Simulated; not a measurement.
# KTaO3Be2Li2P2, a composed functional: a self-consistent calculation at fixed positions

Program: an electronic-structure code (development build), plane waves with its own PAW datasets. The cell is a stack of two films. It was generated, and needn't be a real material.

## Input

Lengths are in Å, energies in eV and positions fractional. Keys for the starting density, mixing and convergence are left out.

```yaml
crystal:
  lattice:
    - [5.707569, 0.174211, -0.105374]
    - [0.113502, 3.920726, -0.000689]
    - [-0.131888, -0.001324, 7.412347]
  atoms:
    - { symbol: K, position: [0.712137, 0.157254, 0.10196] }
    - { symbol: Ta, position: [0.194458, 0.762243, 0.099645] }
    - { symbol: O, position: [0.415135, 0.761098, 0.299735] }
    - { symbol: O, position: [0.930854, 0.685007, 0.281484] }
    - { symbol: O, position: [0.17223, 0.281963, 0.096595] }
    - { symbol: Be, position: [0.862008, 0.164417, 0.803477] }
    - { symbol: Be, position: [0.858804, 0.610875, 0.561758] }
    - { symbol: Li, position: [0.522608, 0.619629, 0.813823] }
    - { symbol: Li, position: [0.180936, 0.111581, 0.549033] }
    - { symbol: P, position: [0.120738, 0.625076, 0.821672] }
    - { symbol: P, position: [0.642285, 0.154047, 0.57092] }
kpoints:
  mp_grid: { grid: [3, 5, 3], shift: [0.0, 0.0, 0.5] }
magnetization:
  spin_polarized: false
scf:
  occupations: { method: fermi_dirac, width: 0.032 }
  lower_state_search: "off"
hamiltonian:
  pseudopotentials: { kind: paw }
  xc: { exchange: slater, correlation: vwn5 }
basis:
  ecutwfc: 420
```

## Result

- Free energy: -14877.8124 eV per cell, -1352.5284 eV per atom (its zero depends on the PAW datasets)
- Energy extrapolated to zero smearing: -14877.8124 eV per cell
- Valence electrons: 60
- k-points at the start of the run: 23
- Spin: not polarised

Electrons near each atom are the smooth valence density's integral over a sphere (radii in Å: K 1.40, Ta 1.40, O 0.95, Be 1.31, Li 1.40, P 1.39). The spheres may overlap, only waves up to 11 Å⁻¹ are summed, and the values aren't ionic charges.

| Atom | Electrons |
|---|---|
| K 1 | 7.97 |
| Ta 2 | 12.04 |
| O 3 | 5.55 |
| O 4 | 5.52 |
| O 5 | 5.76 |
| Be 6 | 1.91 |
| Be 7 | 1.69 |
| Li 8 | 2.85 |
| Li 9 | 2.51 |
| P 10 | 4.93 |
| P 11 | 4.46 |

Long-wave Fourier components of the smooth valence density, as its integral over the cell times exp(-iG·r), in electrons:

| h k l | d, Å | Re | Im |
|---|---|---|---|
| 0 0 1 | 7.409 | 12.8 | -14.9 |
| 1 0 0 | 5.697 | 5.42 | -7.45 |
| 1 0 -1 | 4.598 | 8.87 | -4.90 |
| 1 0 1 | 4.439 | 0.50 | -9.28 |
| 0 1 0 | 3.915 | 0.76 | 7.51 |
| 0 0 2 | 3.704 | -3.02 | -12.8 |
| 0 1 1 | 3.464 | 5.89 | -2.05 |
| 0 1 -1 | 3.460 | -7.66 | 1.30 |
| 1 1 0 | 3.320 | 6.15 | 4.33 |
| 1 0 -2 | 3.158 | 3.85 | 1.60 |
| 1 -1 0 | 3.141 | -11.0 | 1.09 |
| 1 0 2 | 3.055 | -2.24 | -5.32 |
| 1 1 -1 | 3.053 | 4.29 | 4.91 |
| 1 1 1 | 3.007 | 6.40 | 4.14 |

This state isn't known to be the ground state.
